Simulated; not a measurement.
# Cu2S2Fe2O2Co, r2SCAN: a self-consistent calculation at fixed positions

Program: an electronic-structure code (development build), plane waves with its own PAW datasets. The cell is a crystal's, with a point defect. It was generated, and needn't be a real material.

## Input

Lengths are in Å, energies in eV and positions fractional. Keys for the starting density, mixing and convergence are left out.

```yaml
crystal:
  lattice:
    - [3.951271, -3.6e-05, -0.000362]
    - [-3.6e-05, 3.940607, 0.001166]
    - [-0.000819, 0.002638, 8.938896]
  atoms:
    - { symbol: Cu, position: [0.752919, 0.270279, 0.50696] }
    - { symbol: Cu, position: [0.267802, 0.766891, 0.501832] }
    - { symbol: S, position: [0.20792, 0.260812, 0.324112] }
    - { symbol: S, position: [0.740072, 0.776142, 0.673234] }
    - { symbol: Fe, position: [0.270714, 0.767549, 0.00591] }
    - { symbol: Fe, position: [0.749063, 0.273059, 0.995852] }
    - { symbol: O, position: [0.291413, 0.245461, 0.925195] }
    - { symbol: O, position: [0.756902, 0.760835, 0.101299] }
    - { symbol: Co, position: [0.787134, 0.608536, 0.267401] }
kpoints:
  mp_grid: { grid: [5, 5, 2], shift: [0.0, 0.0, 0.0] }
magnetization:
  spin_polarized: false
scf:
  occupations: { method: fermi_dirac, width: 0.1353 }
  lower_state_search: "off"
hamiltonian:
  pseudopotentials: { kind: paw }
  xc: r2scan
basis:
  ecutwfc: 500
```

## Result

- Free energy: -30306.9918 eV per cell, -3367.4435 eV per atom (its zero depends on the PAW datasets)
- Energy extrapolated to zero smearing: -30306.5734 eV per cell
- Valence electrons: 111
- k-points at the start of the run: 26
- Spin: not polarised

Electrons near each atom are the smooth valence density's integral over a sphere (radii in Å: Cu 1.40, S 1.32, Fe 1.40, O 0.95, Co 1.39). The spheres may overlap, only waves up to 11 Å⁻¹ are summed, and the values aren't ionic charges.

| Atom | Electrons |
|---|---|
| Cu 1 | 18.42 |
| Cu 2 | 18.35 |
| S 3 | 5.34 |
| S 4 | 5.21 |
| Fe 5 | 15.44 |
| Fe 6 | 15.51 |
| O 7 | 5.58 |
| O 8 | 5.79 |
| Co 9 | 17.51 |

Long-wave Fourier components of the smooth valence density, as its integral over the cell times exp(-iG·r), in electrons:

| h k l | d, Å | Re | Im |
|---|---|---|---|
| 0 0 1 | 8.939 | -3.11 | -16.1 |
| 0 0 2 | 4.469 | 45.4 | 0.12 |
| 1 0 0 | 3.951 | -0.37 | 14.1 |
| 0 1 0 | 3.941 | -10.9 | 8.80 |
| 1 0 -1 | 3.614 | -12.9 | 2.89 |
| 1 0 1 | 3.614 | 9.20 | -6.66 |
| 0 1 1 | 3.607 | 10.2 | 9.41 |
| 0 1 -1 | 3.605 | -7.60 | -12.4 |
| 0 0 3 | 2.980 | 1.95 | 14.1 |
| 1 0 -2 | 2.961 | -15.2 | -13.1 |
| 1 0 2 | 2.960 | 1.86 | -12.5 |
| 0 1 2 | 2.957 | 19.3 | -11.5 |
| 0 1 -2 | 2.955 | -1.71 | -5.82 |
| 1 -1 0 | 2.790 | -32.0 | -13.7 |

This state isn't known to be the ground state.
